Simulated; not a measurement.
# S4Be4O16, PBE: a self-consistent calculation at fixed positions

Program: an electronic-structure code (development build), plane waves with its own PAW datasets. The cell is strained, with displaced atoms. It was generated, and needn't be a real material.

## Input

Lengths are in Å, energies in eV and positions fractional. Keys for the starting density, mixing and convergence are left out.

```yaml
crystal:
  lattice:
    - [-2.172228, 6.749878, 3.410456]
    - [6.567275, -2.253166, 3.449636]
    - [2.223891, 2.304829, -3.483952]
  atoms:
    - { symbol: S, position: [0.997469, 0.998575, 0.002357] }
    - { symbol: S, position: [0.999467, 0.493333, 0.496905] }
    - { symbol: S, position: [0.498701, 0.004088, 0.501879] }
    - { symbol: S, position: [0.49711, 0.49974, 0.005033] }
    - { symbol: Be, position: [0.373676, 0.12717, 0.99995] }
    - { symbol: Be, position: [0.381673, 0.628028, 0.503091] }
    - { symbol: Be, position: [0.870851, 0.126278, 0.492927] }
    - { symbol: Be, position: [0.869914, 0.619473, 0.003997] }
    - { symbol: O, position: [0.176378, 0.996023, 0.917878] }
    - { symbol: O, position: [0.183076, 0.507849, 0.43997] }
    - { symbol: O, position: [0.679734, 0.99046, 0.417268] }
    - { symbol: O, position: [0.683293, 0.505673, 0.920469] }
    - { symbol: O, position: [0.498921, 0.055662, 0.816084] }
    - { symbol: O, position: [0.501165, 0.557014, 0.307609] }
    - { symbol: O, position: [0.001209, 0.05373, 0.304251] }
    - { symbol: O, position: [0.989416, 0.546616, 0.824475] }
    - { symbol: O, position: [0.448553, 0.13153, 0.309403] }
    - { symbol: O, position: [0.448083, 0.633455, 0.825247] }
    - { symbol: O, position: [0.950539, 0.125457, 0.816747] }
    - { symbol: O, position: [0.949246, 0.630583, 0.309519] }
    - { symbol: O, position: [0.372081, 0.324078, 0.946618] }
    - { symbol: O, position: [0.369743, 0.823528, 0.443676] }
    - { symbol: O, position: [0.866394, 0.318941, 0.44275] }
    - { symbol: O, position: [0.873479, 0.822154, 0.936681] }
kpoints:
  mp_grid: { grid: [3, 3, 4], shift: [0.5, 0.0, 0.5] }
magnetization:
  spin_polarized: false
scf:
  occupations: { method: fermi_dirac }
  lower_state_search: "off"
hamiltonian:
  pseudopotentials: { kind: paw }
  xc: pbe
basis:
  ecutwfc: 420
```

## Result

- Free energy: -13060.1276 eV per cell, -544.1720 eV per atom (its zero depends on the PAW datasets)
- Energy extrapolated to zero smearing: -13060.1276 eV per cell
- Valence electrons: 128
- k-points at the start of the run: 18
- Spin: not polarised

Electrons near each atom are the smooth valence density's integral over a sphere (radii in Å: S 1.32, Be 1.31, O 0.95). The spheres may overlap, only waves up to 11 Å⁻¹ are summed, and the values aren't ionic charges.

| Atom | Electrons |
|---|---|
| S 1 | 10.44 |
| S 2 | 9.55 |
| S 3 | 9.60 |
| S 4 | 10.08 |
| Be 5 | 5.35 |
| Be 6 | 5.25 |
| Be 7 | 5.08 |
| Be 8 | 5.87 |
| O 9 | 6.02 |
| O 10 | 6.05 |
| O 11 | 5.96 |
| O 12 | 6.00 |
| O 13 | 5.98 |
| O 14 | 6.06 |
| O 15 | 6.05 |
| O 16 | 5.92 |
| O 17 | 5.98 |
| O 18 | 5.98 |
| O 19 | 6.02 |
| O 20 | 5.93 |
| O 21 | 6.09 |
| O 22 | 6.03 |
| O 23 | 6.06 |
| O 24 | 6.08 |

Long-wave Fourier components of the smooth valence density, as the integral over the cell of the density times exp(-iG·r), in electrons:

| h k l | d, Å | Re | Im |
|---|---|---|---|
| 1 0 0 | 7.518 | 0.07 | 0.43 |
| 0 1 0 | 7.393 | 0.19 | 0.68 |
| 1 -1 0 | 6.271 | 0.38 | -0.30 |
| 0 0 1 | 4.714 | 1.44 | -0.18 |
| 1 1 0 | 4.635 | 0.25 | -0.59 |
| 0 1 -1 | 4.134 | -0.30 | 0.27 |
| 1 0 -1 | 4.095 | 0.12 | -0.28 |
| 1 0 1 | 3.900 | 0.56 | 0.90 |
| 2 -1 0 | 3.836 | 0.37 | -0.36 |
| 0 1 1 | 3.832 | -0.26 | -0.08 |
| 1 -1 1 | 3.816 | 34.0 | -19.3 |
| 1 -2 0 | 3.786 | 1.15 | -0.34 |
| 2 0 0 | 3.759 | 34.1 | 20.4 |
| 1 -1 -1 | 3.722 | 33.2 | -20.8 |

This state isn't known to be the ground state.
